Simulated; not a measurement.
# Cm2Cl6, PBE: a self-consistent calculation at fixed positions

Program: an electronic-structure code (development build), plane waves with its own PAW datasets. The cell is disordered. It was generated, and needn't be a real material.

## Input

Lengths are in Å, energies in eV and positions fractional. Keys for the starting density, mixing and convergence are left out.

```yaml
crystal:
  lattice:
    - [6.239423, 0.67866, -1.521489]
    - [-0.505274, 5.805698, 0.054613]
    - [0.090786, -0.56148, 6.060632]
  atoms:
    - { symbol: Cm, position: [0.626474, 0.200199, 0.17818] }
    - { symbol: Cm, position: [0.114984, 0.507041, 0.142167] }
    - { symbol: Cl, position: [0.011537, 0.349712, 0.606754] }
    - { symbol: Cl, position: [0.438634, 0.385852, 0.610266] }
    - { symbol: Cl, position: [0.228454, 0.982543, 0.4503] }
    - { symbol: Cl, position: [0.636146, 0.686046, 0.954905] }
    - { symbol: Cl, position: [0.725037, 0.023861, 0.686143] }
    - { symbol: Cl, position: [0.146803, 0.986089, 0.913084] }
kpoints:
  mp_grid: { grid: [3, 3, 3], shift: [0.5, 0.0, 0.5] }
magnetization:
  spin_polarized: false
scf:
  occupations: { method: fermi_dirac }
  lower_state_search: "off"
hamiltonian:
  pseudopotentials: { kind: paw }
  xc: pbe
basis:
  ecutwfc: 420
```

## Result

- Free energy: -38862.2823 eV per cell, -4857.7853 eV per atom (its zero depends on the PAW datasets)
- Energy extrapolated to zero smearing: -38861.4200 eV per cell
- Valence electrons: 78
- k-points at the start of the run: 14
- Spin: not polarised

Electrons near each atom are the smooth valence density's integral over a sphere (radii in Å: Cm 1.40, Cl 1.28). The spheres may overlap, only waves up to 11 Å⁻¹ are summed, and the values aren't ionic charges.

| Atom | Electrons |
|---|---|
| Cm 1 | 15.28 |
| Cm 2 | 15.27 |
| Cl 3 | 6.14 |
| Cl 4 | 6.12 |
| Cl 5 | 6.11 |
| Cl 6 | 6.12 |
| Cl 7 | 6.11 |
| Cl 8 | 6.12 |

Long-wave Fourier components of the smooth valence density, as its integral over the cell times exp(-iG·r), in electrons:

| h k l | d, Å | Re | Im |
|---|---|---|---|
| 1 0 0 | 6.285 | 0.76 | -2.25 |
| 0 0 1 | 5.904 | 9.02 | -8.77 |
| 0 1 0 | 5.807 | -2.64 | -16.0 |
| 1 0 -1 | 4.900 | 3.21 | 3.27 |
| 0 1 -1 | 4.321 | 1.22 | -1.79 |
| 1 -1 0 | 4.267 | -13.0 | 1.80 |
| 1 1 0 | 4.264 | -1.85 | 12.3 |
| 0 1 1 | 3.981 | -11.2 | 11.8 |
| 1 0 1 | 3.882 | -1.17 | 3.61 |
| 1 1 -1 | 3.876 | -15.3 | 2.95 |
| 1 -1 -1 | 3.627 | -0.74 | -17.2 |
| 1 -1 1 | 3.311 | -8.36 | 17.9 |
| 1 1 1 | 3.150 | 8.67 | 5.87 |
| 2 0 0 | 3.143 | -1.30 | -27.5 |

This state isn't known to be the ground state.
